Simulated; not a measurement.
# PSe, a composed functional: a self-consistent calculation at fixed positions

Program: an electronic-structure code (development build), plane waves with its own PAW datasets. The cell is a known structure type with other elements put in, then strained and with its atoms displaced. It was generated, and needn't be a real material.

## Input

Lengths are in Å, energies in eV and positions fractional. Keys for the starting density, mixing and convergence are left out.

```yaml
crystal:
  lattice:
    - [-0.005749, 2.831554, 2.839749]
    - [2.826894, -0.000595, 2.834595]
    - [2.831604, 2.831111, -0.005306]
  atoms:
    - { symbol: P, position: [0.984323, 0.011319, 0.016876] }
    - { symbol: Se, position: [0.475269, 0.536734, 0.476337] }
kpoints:
  mp_grid: { grid: [3, 3, 3], shift: [0, 0, 0] }
magnetization:
  spin_polarized: false
scf:
  occupations: { method: fermi_dirac }
hamiltonian:
  pseudopotentials: { kind: paw }
  xc: { exchange: pbe, correlation: pbe, exx: { coeff: 0.438 } }
basis:
  ecutwfc: 420
```

## Result

The hybrid ran on the mesh above. Its free energy and density were then corrected to a 6×6×6 mesh, by adding the change that a PBE run showed between the two meshes.

- Free energy: -6226.5254 eV per cell, -3113.2627 eV per atom (its zero depends on the PAW datasets)
- Valence electrons: 21
- k-points at the start of the run: 14
- Spin: not polarised

Electrons near each atom are the smooth valence density's integral over a sphere (radii in Å: P 1.39, Se 1.40). The spheres may overlap, only waves up to 11 Å⁻¹ are summed, and the values aren't ionic charges.

| Atom | Electrons |
|---|---|
| P 1 | 3.92 |
| Se 2 | 14.66 |

Long-wave Fourier components of the smooth valence density, as the integral over the cell of the density times exp(-iG·r), in electrons:

| h k l | d, Å | Re | Im |
|---|---|---|---|
| 1 0 0 | 3.277 | -9.31 | -1.59 |
| 0 0 1 | 3.277 | -9.33 | -1.89 |
| 0 1 0 | 3.269 | -9.12 | 2.47 |
| 1 1 1 | 3.268 | -9.37 | -0.98 |
| 1 1 0 | 2.840 | 11.7 | -0.75 |
| 0 1 1 | 2.832 | 11.7 | -1.08 |
| 1 0 1 | 2.832 | 11.4 | 3.12 |
| 1 0 -1 | 2.009 | 7.95 | 0.09 |
| 0 1 -1 | 2.005 | 7.47 | -2.86 |
| 2 1 1 | 2.005 | 7.89 | 1.77 |
| 1 -1 0 | 2.003 | 7.48 | 2.96 |
| 1 1 2 | 2.002 | 7.84 | 1.66 |
| 1 2 1 | 2.002 | 7.94 | -1.26 |
| 2 1 0 | 1.713 | -6.62 | -0.56 |

A later search on this cell and these settings reached a state 4.1 meV per atom lower, so the state above isn't the ground state.
